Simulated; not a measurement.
# Ba4Ge2Se8, PBE: a self-consistent calculation at fixed positions

Program: an electronic-structure code (development build), plane waves with its own PAW datasets. The cell is strained, with displaced atoms. It was generated, and needn't be a real material.

## Input

Lengths are in Å, energies in eV and positions fractional. Keys for the starting density, mixing and convergence are left out.

```yaml
crystal:
  lattice:
    - [6.945349, -0.195709, 0.109072]
    - [-0.198451, 7.320002, -0.222455]
    - [-2.850316, -0.187662, 8.221474]
  atoms:
    - { symbol: Ba, position: [0.328545, 0.250936, 0.089191] }
    - { symbol: Ba, position: [0.725976, 0.775675, 0.916871] }
    - { symbol: Ba, position: [0.188909, 0.254988, 0.558201] }
    - { symbol: Ba, position: [0.784614, 0.75002, 0.455487] }
    - { symbol: Ge, position: [0.822097, 0.249598, 0.691974] }
    - { symbol: Ge, position: [0.17111, 0.737481, 0.277763] }
    - { symbol: Se, position: [0.638373, 0.254772, 0.443841] }
    - { symbol: Se, position: [0.364371, 0.748276, 0.55693] }
    - { symbol: Se, position: [0.994168, 0.500581, 0.230888] }
    - { symbol: Se, position: [0.021781, 0.970351, 0.773269] }
    - { symbol: Se, position: [0.975071, 0.497412, 0.753291] }
    - { symbol: Se, position: [0.986465, 0.027665, 0.204055] }
    - { symbol: Se, position: [0.583143, 0.241601, 0.860599] }
    - { symbol: Se, position: [0.424768, 0.739784, 0.132969] }
kpoints:
  mp_grid: { grid: [3, 3, 2], shift: [0.0, 0.0, 0.0] }
magnetization:
  spin_polarized: false
scf:
  occupations: { method: methfessel_paxton, width: 0.1827 }
  lower_state_search: "off"
hamiltonian:
  pseudopotentials: { kind: paw }
  xc: pbe
basis:
  ecutwfc: 420
```

## Result

- Free energy: -76155.9574 eV per cell, -5439.7112 eV per atom (its zero depends on the PAW datasets)
- Energy extrapolated to zero smearing: -76155.9574 eV per cell
- Valence electrons: 196
- k-points at the start of the run: 10
- Spin: not polarised

Electrons near each atom are the smooth valence density's integral over a sphere (radii in Å: Ba 1.40, Ge 1.40, Se 1.40). The spheres may overlap, only waves up to 11 Å⁻¹ are summed, and the values aren't ionic charges.

| Atom | Electrons |
|---|---|
| Ba 1 | 7.34 |
| Ba 2 | 7.38 |
| Ba 3 | 7.40 |
| Ba 4 | 7.39 |
| Ge 5 | 13.71 |
| Ge 6 | 13.45 |
| Se 7 | 15.25 |
| Se 8 | 15.04 |
| Se 9 | 15.41 |
| Se 10 | 15.06 |
| Se 11 | 15.44 |
| Se 12 | 15.04 |
| Se 13 | 15.05 |
| Se 14 | 15.05 |

Long-wave Fourier components of the smooth valence density, as its integral over the cell times exp(-iG·r), in electrons:

| h k l | d, Å | Re | Im |
|---|---|---|---|
| 0 0 1 | 8.254 | -8.38 | 0.82 |
| 0 1 0 | 7.301 | -1.18 | -0.09 |
| 1 0 0 | 6.585 | 24.6 | 4.32 |
| 1 0 -1 | 6.184 | 23.6 | -2.74 |
| 0 1 -1 | 5.644 | -22.0 | -0.91 |
| 0 1 1 | 5.308 | 33.0 | 5.22 |
| 1 -1 0 | 5.076 | -32.2 | -1.66 |
| 1 -1 -1 | 4.769 | 11.0 | -1.04 |
| 1 1 0 | 4.723 | 31.3 | 0.16 |
| 1 1 -1 | 4.669 | -12.8 | 4.25 |
| 1 0 1 | 4.502 | -23.4 | -0.62 |
| 1 0 -2 | 4.131 | -36.7 | 6.89 |
| 0 0 2 | 4.127 | -37.8 | -10.7 |
| 1 -1 1 | 3.983 | 25.0 | -1.72 |

This state isn't known to be the ground state.
